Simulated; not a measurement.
# Pb2Tl4Hf2Se8, a composed functional: a self-consistent calculation at fixed positions

Program: an electronic-structure code (development build), plane waves with its own PAW datasets. The cell is a slab in vacuum. It was generated, and needn't be a real material.

## Input

Lengths are in Å, energies in eV and positions fractional. Keys for the starting density, mixing and convergence are left out.

```yaml
crystal:
  lattice:
    - [8.894424, 0.0, 0.0]
    - [-3.729036, -7.494431, 0.0]
    - [0.0, 0.0, 22.18140866]
  atoms:
    - { symbol: Pb, position: [0.16693, 0.705267, 0.53787763] }
    - { symbol: Pb, position: [0.047992, 0.385804, 0.38985687] }
    - { symbol: Tl, position: [0.677798, 0.69895, 0.54001383] }
    - { symbol: Tl, position: [0.670613, 0.178584, 0.52559114] }
    - { symbol: Tl, position: [0.553533, 0.386517, 0.3832038] }
    - { symbol: Tl, position: [0.499638, 0.879059, 0.38916294] }
    - { symbol: Hf, position: [0.185413, 0.217724, 0.52966453] }
    - { symbol: Hf, position: [0.039461, 0.908179, 0.39167182] }
    - { symbol: Se, position: [0.419714, 0.29964, 0.60413629] }
    - { symbol: Se, position: [0.915841, 0.083531, 0.46794213] }
    - { symbol: Se, position: [0.054788, 0.905331, 0.61274891] }
    - { symbol: Se, position: [0.281375, 0.046014, 0.46166472] }
    - { symbol: Se, position: [0.322096, 0.515758, 0.46329929] }
    - { symbol: Se, position: [0.025717, 0.339887, 0.59152482] }
    - { symbol: Se, position: [0.86683, 0.58889, 0.44686786] }
    - { symbol: Se, position: [0.4569, 0.871434, 0.6167962] }
kpoints:
  mp_grid: { grid: [3, 3, 1], shift: [0.5, 0.0, 0.0] }
magnetization:
  spin_polarized: false
scf:
  occupations: { method: fermi_dirac, width: 0.0115 }
  lower_state_search: "off"
hamiltonian:
  pseudopotentials: { kind: paw }
  xc: { exchange: r2scan, correlation: pbe }
efield:
  axis: 3
  dipole_correction: true
  amplitude: 0.239
basis:
  ecutwfc: 500
```

## Result

- Free energy: -144950.6208 eV per cell, -9059.4138 eV per atom (its zero depends on the PAW datasets)
- Energy extrapolated to zero smearing: -144950.6182 eV per cell
- Valence electrons: 260
- k-points at the start of the run: 5
- Spin: not polarised

Electrons near each atom are the smooth valence density's integral over a sphere (radii in Å: Pb 1.40, Tl 1.40, Hf 1.40, Se 1.40). The spheres may overlap, only waves up to 11 Å⁻¹ are summed, and the values aren't ionic charges.

| Atom | Electrons |
|---|---|
| Pb 1 | 11.89 |
| Pb 2 | 11.89 |
| Tl 3 | 11.10 |
| Tl 4 | 11.15 |
| Tl 5 | 11.17 |
| Tl 6 | 11.12 |
| Hf 7 | 24.11 |
| Hf 8 | 23.71 |
| Se 9 | 14.92 |
| Se 10 | 15.18 |
| Se 11 | 14.81 |
| Se 12 | 15.30 |
| Se 13 | 15.10 |
| Se 14 | 15.03 |
| Se 15 | 15.04 |
| Se 16 | 14.75 |

Long-wave Fourier components of the smooth valence density, as its integral over the cell times exp(-iG·r), in electrons:

| h k l | d, Å | Re | Im |
|---|---|---|---|
| 0 0 1 | 22.181 | -225 | -4.95 |
| 0 0 2 | 11.091 | 137 | 6.45 |
| 1 0 0 | 7.963 | 32.8 | -46.7 |
| 1 0 1 | 7.495 | -21.0 | 30.1 |
| 1 0 -1 | 7.495 | -39.1 | 51.3 |
| 0 1 0 | 7.494 | 23.0 | -15.9 |
| 0 0 3 | 7.394 | -37.2 | -4.38 |
| 1 -1 0 | 7.324 | 30.8 | -9.81 |
| 0 1 1 | 7.100 | -11.2 | 19.9 |
| 0 1 -1 | 7.100 | -24.6 | 13.8 |
| 1 -1 1 | 6.954 | -36.0 | 2.47 |
| 1 -1 -1 | 6.954 | -20.8 | 9.75 |
| 1 0 2 | 6.468 | 8.50 | -9.32 |
| 1 0 -2 | 6.468 | 36.6 | -42.1 |

This state isn't known to be the ground state.
